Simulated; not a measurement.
# Eu2F4, PBE +U: a self-consistent calculation at fixed positions

Program: an electronic-structure code (development build), plane waves with its own PAW datasets. The cell is a known structure type with other elements put in, at an estimated volume. It was generated, and needn't be a real material.

## Input

Lengths are in Å, energies in eV and positions fractional. Keys for the starting density, mixing and convergence are left out.

```yaml
crystal:
  lattice:
    - [2.9328523, 2.9328523, 0.0]
    - [-2.9328523, 2.9328523, 0.0]
    - [0.0, 0.0, 5.8657046]
  atoms:
    - { symbol: Eu, position: [0.0, 0.0, 0.0], spin: 7.0 }
    - { symbol: Eu, position: [0.5, 0.5, 0.5], spin: -7.0 }
    - { symbol: F, position: [0.5, 0.0, 0.25] }
    - { symbol: F, position: [0.0, 0.5, 0.75] }
    - { symbol: F, position: [0.5, 0.0, 0.75] }
    - { symbol: F, position: [0.0, 0.5, 0.25] }
kpoints:
  mp_grid: { grid: [4, 4, 3], shift: [0.5, 0.5, 0.5] }
magnetization:
  spin_polarized: true
scf:
  occupations: { method: fermi_dirac }
hamiltonian:
  pseudopotentials: { kind: paw }
  xc: pbe
  hubbard:
    projectors: all-electron-ortho-atomic
    sites: [{ species: Eu, l: f, u_eff: 5.56 }]
basis:
  ecutwfc: 420
```

## Result

- Free energy: -20777.6629 eV per cell, -3462.9438 eV per atom (its zero depends on the PAW datasets)
- Energy extrapolated to zero smearing: -20777.6629 eV per cell
- Valence electrons: 62
- k-points at the start of the run: 6
- Spin: collinear
- Total spin moment of the cell: about 0.0 μB

Electrons near each atom are the smooth valence density's integral over a sphere (radii in Å: Eu 1.40, F 0.96). The spheres may overlap, only waves up to 11 Å⁻¹ are summed, and the values aren't ionic charges. The spin moments are the program's own, from other spheres that don't overlap.

| Atom | Electrons | Spin moment, μB |
|---|---|---|
| Eu 1 | 14.86 | 6.79 |
| Eu 2 | 14.86 | -6.79 |
| F 3 | 6.72 | 0.00 |
| F 4 | 6.72 | 0.00 |
| F 5 | 6.72 | 0.00 |
| F 6 | 6.72 | 0.00 |

Long-wave Fourier components of the smooth valence density, as its integral over the cell times exp(-iG·r), in electrons:

| h k l | d, Å | Re | Im |
|---|---|---|---|
| 0 1 1 | 3.387 | 21.8 | 0.00 |
| 0 1 -1 | 3.387 | 21.8 | 0.00 |
| 1 0 1 | 3.387 | 21.8 | 0.00 |
| 1 0 -1 | 3.387 | 21.8 | 0.00 |
| 0 0 2 | 2.933 | -2.57 | 0.00 |
| 1 1 0 | 2.933 | -2.57 | 0.00 |
| 1 -1 0 | 2.933 | -2.57 | 0.00 |
| 0 2 0 | 2.074 | 29.6 | 0.00 |
| 1 1 2 | 2.074 | 29.6 | 0.00 |
| 1 1 -2 | 2.074 | 29.6 | 0.00 |
| 1 -1 2 | 2.074 | 29.6 | 0.00 |
| 1 -1 -2 | 2.074 | 29.6 | 0.00 |
| 2 0 0 | 2.074 | 29.6 | 0.00 |
| 0 1 3 | 1.769 | 9.78 | 0.00 |

This state isn't known to be the ground state.
